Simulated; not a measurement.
# C4La2B4, LDA: a self-consistent calculation at fixed positions

Program: an electronic-structure code (development build), plane waves with its own PAW datasets. The cell is a slab in vacuum. It was generated, and needn't be a real material.

## Input

Lengths are in Å, energies in eV and positions fractional. Keys for the starting density, mixing and convergence are left out.

```yaml
crystal:
  lattice:
    - [7.53041, 0.0, 0.0]
    - [-0.061389, 3.733789, 0.0]
    - [0.0, 0.0, 12.487546]
  atoms:
    - { symbol: C, position: [0.250631, 0.198404, 0.280652] }
    - { symbol: C, position: [0.763684, 0.56362, 0.057218] }
    - { symbol: C, position: [0.252496, 0.841861, 0.263285] }
    - { symbol: C, position: [0.731271, 0.499467, 0.170346] }
    - { symbol: La, position: [0.013484, 0.96954, 0.098467] }
    - { symbol: La, position: [0.510581, 0.06229, 0.114815] }
    - { symbol: B, position: [0.239176, 0.527489, 0.166372] }
    - { symbol: B, position: [0.745331, 0.241485, 0.295228] }
    - { symbol: B, position: [0.237388, 0.502034, 0.046068] }
    - { symbol: B, position: [0.703006, 0.745545, 0.271372] }
kpoints:
  mp_grid: { grid: [3, 5, 1], shift: [0.0, 0.0, 0.0] }
magnetization:
  spin_polarized: false
scf:
  occupations: { method: methfessel_paxton, width: 0.2696 }
  lower_state_search: "off"
hamiltonian:
  pseudopotentials: { kind: paw }
  xc: lda
basis:
  ecutwfc: 420
```

## Result

- Free energy: -13711.9047 eV per cell, -1371.1905 eV per atom (its zero depends on the PAW datasets)
- Energy extrapolated to zero smearing: -13711.9003 eV per cell
- Valence electrons: 50
- k-points at the start of the run: 8
- Spin: not polarised

Electrons near each atom are the smooth valence density's integral over a sphere (radii in Å: C 1.06, La 1.40, B 1.15). The spheres may overlap, only waves up to 11 Å⁻¹ are summed, and the values aren't ionic charges.

| Atom | Electrons |
|---|---|
| C 1 | 3.93 |
| C 2 | 3.85 |
| C 3 | 4.06 |
| C 4 | 4.26 |
| La 5 | 8.37 |
| La 6 | 8.34 |
| B 7 | 3.39 |
| B 8 | 2.50 |
| B 9 | 2.95 |
| B 10 | 2.91 |

Long-wave Fourier components of the smooth valence density, as its integral over the cell times exp(-iG·r), in electrons:

| h k l | d, Å | Re | Im |
|---|---|---|---|
| 0 0 1 | 12.488 | 23.4 | -34.0 |
| 1 0 0 | 7.529 | -0.65 | -0.44 |
| 1 0 1 | 6.448 | 0.20 | 2.69 |
| 1 0 -1 | 6.448 | 1.96 | -0.56 |
| 0 0 2 | 6.244 | -5.58 | -21.1 |
| 1 0 2 | 4.806 | 4.32 | 2.13 |
| 1 0 -2 | 4.806 | 1.09 | 2.14 |
| 0 0 3 | 4.162 | -3.02 | -7.00 |
| 2 0 0 | 3.765 | -7.32 | -3.50 |
| 0 1 0 | 3.734 | 3.57 | 0.24 |
| 1 0 3 | 3.643 | 4.70 | -2.74 |
| 1 0 -3 | 3.643 | -1.27 | 0.57 |
| 2 0 1 | 3.604 | 0.22 | 5.75 |
| 2 0 -1 | 3.604 | 5.57 | -8.55 |

This state isn't known to be the ground state.
